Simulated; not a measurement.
# Ru2Br6, r2SCAN: a self-consistent calculation at fixed positions

Program: an electronic-structure code (development build), plane waves with its own PAW datasets. The cell matches entry 4000458 of the Crystallography Open Database, at 1.032 times its volume per atom.

## Input

Lengths are in Å, energies in eV and positions fractional. Keys for the starting density, mixing and convergence are left out.

```yaml
crystal:
  lattice:
    - [6.56782006, 0.0, 0.0]
    - [-3.28391003, 5.68790317, 0.0]
    - [0.0, 0.0, 5.93335255]
  atoms:
    - { symbol: Ru, position: [0.0, 0.0, 0.0] }
    - { symbol: Ru, position: [0.0, 0.0, 0.5] }
    - { symbol: Br, position: [0.3115, 0.3115, 0.25] }
    - { symbol: Br, position: [0.0, 0.3115, 0.75] }
    - { symbol: Br, position: [0.6885, 0.0, 0.25] }
    - { symbol: Br, position: [0.6885, 0.6885, 0.75] }
    - { symbol: Br, position: [0.0, 0.6885, 0.25] }
    - { symbol: Br, position: [0.3115, 0.0, 0.75] }
kpoints:
  mp_grid: { grid: [3, 3, 3], shift: [0.0, 0.0, 0.5] }
magnetization:
  spin_polarized: false
scf:
  occupations: { method: fermi_dirac }
  lower_state_search: "off"
hamiltonian:
  pseudopotentials: { kind: paw }
  xc: r2scan
basis:
  ecutwfc: 500
```

## Result

- Free energy: -28542.0547 eV per cell, -3567.7568 eV per atom (its zero depends on the PAW datasets)
- Energy extrapolated to zero smearing: -28541.9780 eV per cell
- Valence electrons: 74
- k-points at the start of the run: 6
- Spin: not polarised

Electrons near each atom are the smooth valence density's integral over a sphere (radii in Å: Ru 1.40, Br 1.40). The spheres may overlap, only waves up to 11 Å⁻¹ are summed, and the values aren't ionic charges.

| Atom | Electrons |
|---|---|
| Ru 1 | 15.05 |
| Ru 2 | 15.05 |
| Br 3 | 6.11 |
| Br 4 | 6.11 |
| Br 5 | 6.11 |
| Br 6 | 6.11 |
| Br 7 | 6.11 |
| Br 8 | 6.11 |

Long-wave Fourier components of the smooth valence density, as the integral over the cell of the density times exp(-iG·r), in electrons:

| h k l | d, Å | Re | Im |
|---|---|---|---|
| 1 0 0 | 5.688 | 29.9 | 0.00 |
| 1 -1 0 | 5.688 | 29.9 | 0.00 |
| 0 1 0 | 5.688 | 29.9 | 0.00 |
| 2 -1 0 | 3.284 | 11.0 | 0.00 |
| 1 1 0 | 3.284 | 11.0 | 0.00 |
| 1 -2 0 | 3.284 | 11.0 | 0.00 |
| 0 0 2 | 2.967 | 2.19 | 0.00 |
| 2 -1 1 | 2.873 | -13.1 | 0.00 |
| 2 -1 -1 | 2.873 | 13.1 | 0.00 |
| 1 1 1 | 2.873 | 13.1 | 0.00 |
| 1 1 -1 | 2.873 | -13.1 | 0.00 |
| 1 -2 1 | 2.873 | 13.1 | 0.00 |
| 1 -2 -1 | 2.873 | -13.1 | 0.00 |
| 2 0 0 | 2.844 | 15.6 | 0.00 |

This state isn't known to be the ground state.
